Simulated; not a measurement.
# CrKP2S7, a composed functional: a self-consistent calculation at fixed positions

Program: an electronic-structure code (development build), plane waves with its own PAW datasets. The cell is strained, with displaced atoms. It was generated, and needn't be a real material.

## Input

Lengths are in Å, energies in eV and positions fractional. Keys for the starting density, mixing and convergence are left out.

```yaml
crystal:
  lattice:
    - [4.107209, 4.618472, -0.010815]
    - [4.095971, -4.608488, 0.001601]
    - [0.850179, 0.009115, -6.014798]
  atoms:
    - { symbol: Cr, position: [0.512649, 0.519288, 0.004594] }
    - { symbol: K, position: [0.067952, 0.899644, 0.496046] }
    - { symbol: P, position: [0.075304, 0.335474, 0.926063] }
    - { symbol: P, position: [0.662664, 0.927565, 0.04721] }
    - { symbol: S, position: [0.84684, 0.463454, 0.741535] }
    - { symbol: S, position: [0.524237, 0.195204, 0.210444] }
    - { symbol: S, position: [0.518788, 0.842984, 0.834933] }
    - { symbol: S, position: [0.138282, 0.456082, 0.166248] }
    - { symbol: S, position: [0.328315, 0.354495, 0.684342] }
    - { symbol: S, position: [0.607823, 0.690288, 0.287521] }
    - { symbol: S, position: [0.976168, 0.052464, 0.996582] }
kpoints:
  mp_grid: { grid: [3, 3, 3], shift: [0.0, 0.5, 0.0] }
magnetization:
  spin_polarized: false
scf:
  occupations: { method: fermi_dirac }
  lower_state_search: "off"
hamiltonian:
  pseudopotentials: { kind: paw }
  xc: { exchange: r2scan, correlation: pbe }
basis:
  ecutwfc: 500
```

## Result

- Free energy: -12784.8923 eV per cell, -1162.2629 eV per atom (its zero depends on the PAW datasets)
- Energy extrapolated to zero smearing: -12784.7751 eV per cell
- Valence electrons: 75
- k-points at the start of the run: 14
- Spin: not polarised

Electrons near each atom are the smooth valence density's integral over a sphere (radii in Å: Cr 1.40, K 1.40, P 1.39, S 1.32). The spheres may overlap, only waves up to 11 Å⁻¹ are summed, and the values aren't ionic charges.

| Atom | Electrons |
|---|---|
| Cr 1 | 13.86 |
| K 2 | 7.83 |
| P 3 | 6.77 |
| P 4 | 6.43 |
| S 5 | 5.48 |
| S 6 | 5.45 |
| S 7 | 6.07 |
| S 8 | 5.92 |
| S 9 | 5.50 |
| S 10 | 5.71 |
| S 11 | 6.15 |

Long-wave Fourier components of the smooth valence density, as its integral over the cell times exp(-iG·r), in electrons:

| h k l | d, Å | Re | Im |
|---|---|---|---|
| 1 0 0 | 6.102 | -9.33 | 0.48 |
| 0 1 0 | 6.090 | -10.3 | 0.28 |
| 0 0 1 | 6.014 | 19.6 | 0.01 |
| 1 -1 0 | 4.614 | 16.9 | 6.48 |
| 1 0 1 | 4.535 | -11.6 | 8.81 |
| 0 1 1 | 4.521 | -8.84 | -6.28 |
| 0 1 -1 | 4.073 | -11.8 | -1.91 |
| 1 0 -1 | 4.070 | -13.6 | 1.09 |
| 1 1 0 | 4.061 | 5.28 | -2.34 |
| 1 -1 1 | 3.665 | 6.57 | 12.3 |
| 1 -1 -1 | 3.656 | 6.47 | 14.5 |
| 1 1 1 | 3.610 | 7.45 | -4.77 |
| 1 1 -1 | 3.165 | -1.47 | -2.45 |
| 2 0 0 | 3.051 | 18.5 | -9.55 |

This state isn't known to be the ground state.
